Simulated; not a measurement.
# Pt4Dy2, r2SCAN: a self-consistent calculation at fixed positions

Program: an electronic-structure code (development build), plane waves with its own PAW datasets. The cell is strained, with displaced atoms. It was generated, and needn't be a real material.

## Input

Lengths are in Å, energies in eV and positions fractional. Keys for the starting density, mixing and convergence are left out.

```yaml
crystal:
  lattice:
    - [0.01876, 3.820212, 3.909678]
    - [3.697844, 0.076053, 3.852385]
    - [3.749945, 3.815019, 0.023953]
  atoms:
    - { symbol: Pt, position: [0.66008, 0.595068, 0.602324] }
    - { symbol: Pt, position: [0.164702, 0.564099, 0.609253] }
    - { symbol: Pt, position: [0.584557, 0.680171, 0.144238] }
    - { symbol: Pt, position: [0.581291, 0.175773, 0.608658] }
    - { symbol: Dy, position: [0.039777, 0.99211, 0.006835], spin: 5.0 }
    - { symbol: Dy, position: [0.218529, 0.294671, 0.267039], spin: 5.0 }
kpoints:
  mp_grid: { grid: [4, 4, 4], shift: [0.0, 0.0, 0.0] }
magnetization:
  spin_polarized: true
scf:
  occupations: { method: cold, width: 0.1463 }
hamiltonian:
  pseudopotentials: { kind: paw }
  xc: r2scan
basis:
  ecutwfc: 500
```

## Result

- Free energy: -71385.9552 eV per cell, -11897.6592 eV per atom (its zero depends on the PAW datasets)
- Energy extrapolated to zero smearing: -71385.9539 eV per cell
- Valence electrons: 112
- k-points at the start of the run: 36
- Spin: collinear
- Total spin moment of the cell: about 9.8 μB

Electrons near each atom are the smooth valence density's integral over a sphere (radii in Å: Pt 1.40, Dy 1.40). The spheres may overlap, only waves up to 11 Å⁻¹ are summed, and the values aren't ionic charges. The spin moments are the program's own, from other spheres that don't overlap.

| Atom | Electrons | Spin moment, μB |
|---|---|---|
| Pt 1 | 17.34 | 0.02 |
| Pt 2 | 17.78 | 0.02 |
| Pt 3 | 17.35 | 0.01 |
| Pt 4 | 17.73 | 0.02 |
| Dy 5 | 17.90 | 4.77 |
| Dy 6 | 18.00 | 4.74 |

Long-wave Fourier components of the smooth valence density, as its integral over the cell times exp(-iG·r), in electrons:

| h k l | d, Å | Re | Im |
|---|---|---|---|
| 1 1 1 | 4.417 | -1.71 | -7.68 |
| 1 0 0 | 4.386 | -6.63 | -5.26 |
| 0 0 1 | 4.382 | -10.5 | -1.00 |
| 0 1 0 | 4.301 | -12.9 | -0.55 |
| 1 1 0 | 3.868 | -3.15 | -1.82 |
| 1 0 1 | 3.778 | 3.33 | -4.81 |
| 0 1 1 | 3.714 | 19.8 | 6.04 |
| 2 1 1 | 2.732 | 21.4 | -0.55 |
| 1 0 -1 | 2.691 | 22.7 | -0.97 |
| 0 1 -1 | 2.675 | 23.4 | 8.41 |
| 1 1 2 | 2.674 | 22.1 | -1.20 |
| 1 2 1 | 2.667 | 18.8 | -7.37 |
| 1 -1 0 | 2.624 | 21.7 | 3.78 |
| 2 1 0 | 2.334 | 21.9 | 14.7 |

This state isn't known to be the ground state. An open f shell has many self-consistent states, and a run often ends in a higher one.
